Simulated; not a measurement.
# Hg2H6SnO6, a composed functional: a self-consistent calculation at fixed positions

Program: an electronic-structure code (development build), plane waves with its own PAW datasets. The cell is a known structure type with other elements put in, then strained and with its atoms displaced. It was generated, and needn't be a real material.

## Input

Lengths are in Å, energies in eV and positions fractional. Keys for the starting density, mixing and convergence are left out.

```yaml
crystal:
  lattice:
    - [3.001124, 1.869639, 4.825937]
    - [-2.857894, 1.750636, 4.77906]
    - [-0.031444, -3.512883, 4.763501]
  atoms:
    - { symbol: Hg, position: [0.328156, 0.33065, 0.338837] }
    - { symbol: Hg, position: [0.666306, 0.676059, 0.649661] }
    - { symbol: H, position: [0.424994, 0.162931, 0.854128] }
    - { symbol: H, position: [0.864021, 0.396712, 0.182847] }
    - { symbol: H, position: [0.172721, 0.867307, 0.41015] }
    - { symbol: H, position: [0.589669, 0.842348, 0.130691] }
    - { symbol: H, position: [0.155062, 0.57399, 0.830741] }
    - { symbol: H, position: [0.834352, 0.137937, 0.588415] }
    - { symbol: Sn, position: [0.00408, 0.013742, 0.995131] }
    - { symbol: O, position: [0.399791, 0.067123, 0.783528] }
    - { symbol: O, position: [0.804396, 0.36459, 0.064333] }
    - { symbol: O, position: [0.07786, 0.790121, 0.367459] }
    - { symbol: O, position: [0.61364, 0.906217, 0.219828] }
    - { symbol: O, position: [0.216706, 0.635528, 0.903015] }
    - { symbol: O, position: [0.919296, 0.219578, 0.61887] }
kpoints:
  mp_grid: { grid: [4, 4, 4], shift: [0.5, 0.0, 0.5] }
magnetization:
  spin_polarized: false
scf:
  occupations: { method: gaussian, width: 0.2906 }
  lower_state_search: "off"
hamiltonian:
  pseudopotentials: { kind: paw }
  xc:
    exchange: { pbe: { weight: 1.0, kappa: 1.036, mu: 0.2403 } }
    correlation: lda
basis:
  ecutwfc: 420
```

## Result

- Free energy: -37560.9918 eV per cell, -2504.0661 eV per atom (its zero depends on the PAW datasets)
- Energy extrapolated to zero smearing: -37560.9586 eV per cell
- Valence electrons: 96
- k-points at the start of the run: 32
- Spin: not polarised

Electrons near each atom are the smooth valence density's integral over a sphere (radii in Å: Hg 1.40, H 0.66, Sn 1.40, O 0.95). The spheres may overlap, only waves up to 11 Å⁻¹ are summed, and the values aren't ionic charges.

| Atom | Electrons |
|---|---|
| Hg 1 | 18.58 |
| Hg 2 | 18.55 |
| H 3 | 1.15 |
| H 4 | 0.89 |
| H 5 | 0.89 |
| H 6 | 1.37 |
| H 7 | 1.15 |
| H 8 | 1.07 |
| Sn 9 | 12.60 |
| O 10 | 5.90 |
| O 11 | 5.89 |
| O 12 | 5.83 |
| O 13 | 5.96 |
| O 14 | 5.91 |
| O 15 | 5.89 |

Long-wave Fourier components of the smooth valence density, as its integral over the cell times exp(-iG·r), in electrons:

| h k l | d, Å | Re | Im |
|---|---|---|---|
| 0 0 1 | 4.965 | -3.29 | 0.24 |
| 1 0 0 | 4.937 | -0.94 | -0.37 |
| 1 1 1 | 4.789 | 40.5 | 0.35 |
| 0 1 0 | 4.751 | 0.62 | -0.02 |
| 1 1 0 | 4.304 | -4.70 | -1.95 |
| 0 1 1 | 4.180 | -1.99 | -1.19 |
| 1 0 1 | 4.142 | -1.87 | -1.23 |
| 1 0 -1 | 3.088 | 20.8 | -0.24 |
| 2 1 1 | 2.987 | -5.29 | -1.79 |
| 0 1 -1 | 2.982 | 19.4 | -1.74 |
| 1 1 2 | 2.957 | -8.56 | -2.17 |
| 1 -1 0 | 2.928 | 17.4 | 2.45 |
| 1 2 1 | 2.917 | -7.59 | -2.26 |
| 1 1 -1 | 2.622 | -5.62 | -1.44 |

This state isn't known to be the ground state.
